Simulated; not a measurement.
# O3VCu, r2SCAN: a self-consistent calculation at fixed positions

Program: an electronic-structure code (development build), plane waves with its own PAW datasets. The cell is strained, with displaced atoms. It was generated, and needn't be a real material.

## Input

Lengths are in Å, energies in eV and positions fractional. Keys for the starting density, mixing and convergence are left out.

```yaml
crystal:
  lattice:
    - [4.702504, 0.013504, -0.029316]
    - [2.262002, 4.765015, 0.003377]
    - [-2.300494, 1.132713, 4.094112]
  atoms:
    - { symbol: O, position: [0.35109, 0.230913, 0.972483], spin: 0.0 }
    - { symbol: V, position: [0.185139, 0.967117, 0.835384], spin: 2.0 }
    - { symbol: O, position: [0.990409, 0.774602, 0.546301], spin: 0.0 }
    - { symbol: O, position: [0.275156, 0.756237, 0.199301], spin: 0.0 }
    - { symbol: Cu, position: [0.230995, 0.415472, 0.372969], spin: 1.0 }
kpoints:
  mp_grid: { grid: [5, 4, 5], shift: [0.5, 0.5, 0.0] }
magnetization:
  spin_polarized: true
scf:
  occupations: { method: fermi_dirac }
hamiltonian:
  pseudopotentials: { kind: paw }
  xc: r2scan
basis:
  ecutwfc: 500
```

## Result

- Free energy: -11249.3109 eV per cell, -2249.8622 eV per atom (its zero depends on the PAW datasets)
- Energy extrapolated to zero smearing: -11249.2615 eV per cell
- Valence electrons: 50
- k-points at the start of the run: 50
- Spin: collinear
- Total spin moment of the cell: about 0.0 μB

Electrons near each atom are the smooth valence density's integral over a sphere (radii in Å: O 0.95, V 1.40, Cu 1.40). The spheres may overlap, only waves up to 11 Å⁻¹ are summed, and the values aren't ionic charges. The spin moments are the program's own, from other spheres that don't overlap.

| Atom | Electrons | Spin moment, μB |
|---|---|---|
| O 1 | 5.51 | -0.20 |
| V 2 | 12.74 | 0.75 |
| O 3 | 5.52 | -0.31 |
| O 4 | 5.53 | -0.30 |
| Cu 5 | 17.95 | -0.33 |

Long-wave Fourier components of the smooth valence density, as its integral over the cell times exp(-iG·r), in electrons:

| h k l | d, Å | Re | Im |
|---|---|---|---|
| 0 1 0 | 4.578 | -2.65 | -0.87 |
| 0 0 1 | 4.075 | -4.43 | -5.77 |
| 1 0 -1 | 3.933 | 0.42 | -3.11 |
| 1 1 0 | 3.917 | -3.12 | 11.6 |
| 1 0 0 | 3.579 | 6.67 | -32.2 |
| 0 1 1 | 3.565 | 10.7 | 15.6 |
| 1 1 -1 | 3.514 | -6.26 | -20.8 |
| 0 1 -1 | 2.700 | 15.0 | -16.0 |
| 1 -1 -1 | 2.638 | -19.6 | -13.2 |
| 1 2 0 | 2.602 | 16.5 | -1.45 |
| 1 1 1 | 2.427 | 15.3 | -6.99 |
| 1 0 -2 | 2.414 | -17.4 | 2.12 |
| 2 1 -1 | 2.351 | -12.5 | -4.42 |
| 1 -1 0 | 2.316 | 6.25 | -0.49 |

This state isn't known to be the ground state.
